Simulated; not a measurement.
# Lu4N8Mg2, r2SCAN: a self-consistent calculation at fixed positions

Program: an electronic-structure code (development build), plane waves with its own PAW datasets. The cell is a known structure type with other elements put in, at an estimated volume. It was generated, and needn't be a real material.

## Input

Lengths are in Å, energies in eV and positions fractional. Keys for the starting density, mixing and convergence are left out.

```yaml
crystal:
  lattice:
    - [0.0, 4.839381, 4.839381]
    - [4.839381, 0.0, 4.839381]
    - [4.839381, 4.839381, 0.0]
  atoms:
    - { symbol: Lu, position: [0.625, 0.625, 0.625] }
    - { symbol: Lu, position: [0.125, 0.625, 0.625] }
    - { symbol: Lu, position: [0.625, 0.625, 0.125] }
    - { symbol: Lu, position: [0.625, 0.125, 0.625] }
    - { symbol: "N", position: [0.374, 0.374, 0.374] }
    - { symbol: "N", position: [0.372, 0.876, 0.876] }
    - { symbol: "N", position: [0.374, 0.374, 0.878] }
    - { symbol: "N", position: [0.876, 0.372, 0.876] }
    - { symbol: "N", position: [0.878, 0.374, 0.374] }
    - { symbol: "N", position: [0.876, 0.876, 0.876] }
    - { symbol: "N", position: [0.374, 0.878, 0.374] }
    - { symbol: "N", position: [0.876, 0.876, 0.372] }
    - { symbol: Mg, position: [0.0, 0.0, 0.0] }
    - { symbol: Mg, position: [0.25, 0.25, 0.25] }
kpoints:
  mp_grid: { grid: [3, 3, 3], shift: [0.0, 0.0, 0.0] }
magnetization:
  spin_polarized: false
scf:
  occupations: { method: fermi_dirac }
  lower_state_search: "off"
hamiltonian:
  pseudopotentials: { kind: paw }
  xc: r2scan
basis:
  ecutwfc: 500
```

## Result

- Free energy: -65909.1338 eV per cell, -4707.7953 eV per atom (its zero depends on the PAW datasets)
- Energy extrapolated to zero smearing: -65908.9112 eV per cell
- Valence electrons: 160
- k-points at the start of the run: 4
- Spin: not polarised

Electrons near each atom are the smooth valence density's integral over a sphere (radii in Å: Lu 1.40, N 1.02, Mg 1.40). The spheres may overlap, only waves up to 11 Å⁻¹ are summed, and the values aren't ionic charges.

| Atom | Electrons |
|---|---|
| Lu 1 | 22.87 |
| Lu 2 | 22.87 |
| Lu 3 | 22.87 |
| Lu 4 | 22.87 |
| N 5 | 4.62 |
| N 6 | 4.62 |
| N 7 | 4.62 |
| N 8 | 4.62 |
| N 9 | 4.62 |
| N 10 | 4.62 |
| N 11 | 4.62 |
| N 12 | 4.62 |
| Mg 13 | 9.40 |
| Mg 14 | 9.40 |

Long-wave Fourier components of the smooth valence density, as its integral over the cell times exp(-iG·r), in electrons:

| h k l | d, Å | Re | Im |
|---|---|---|---|
| 0 0 1 | 5.588 | -21.9 | 21.9 |
| 0 1 0 | 5.588 | -21.9 | 21.9 |
| 1 0 0 | 5.588 | -21.9 | 21.9 |
| 1 1 1 | 5.588 | -21.9 | -21.9 |
| 0 1 -1 | 3.422 | 15.1 | 0.00 |
| 1 0 -1 | 3.422 | 15.1 | 0.00 |
| 1 1 2 | 3.422 | 15.1 | 0.00 |
| 1 -1 0 | 3.422 | 15.1 | 0.00 |
| 1 2 1 | 3.422 | 15.1 | 0.00 |
| 2 1 1 | 3.422 | 15.1 | 0.00 |
| 1 1 -1 | 2.918 | 31.0 | -31.0 |
| 1 2 0 | 2.918 | 31.0 | 31.0 |
| 2 1 0 | 2.918 | 31.0 | 31.0 |
| 2 2 1 | 2.918 | 31.0 | -31.0 |

This state isn't known to be the ground state.
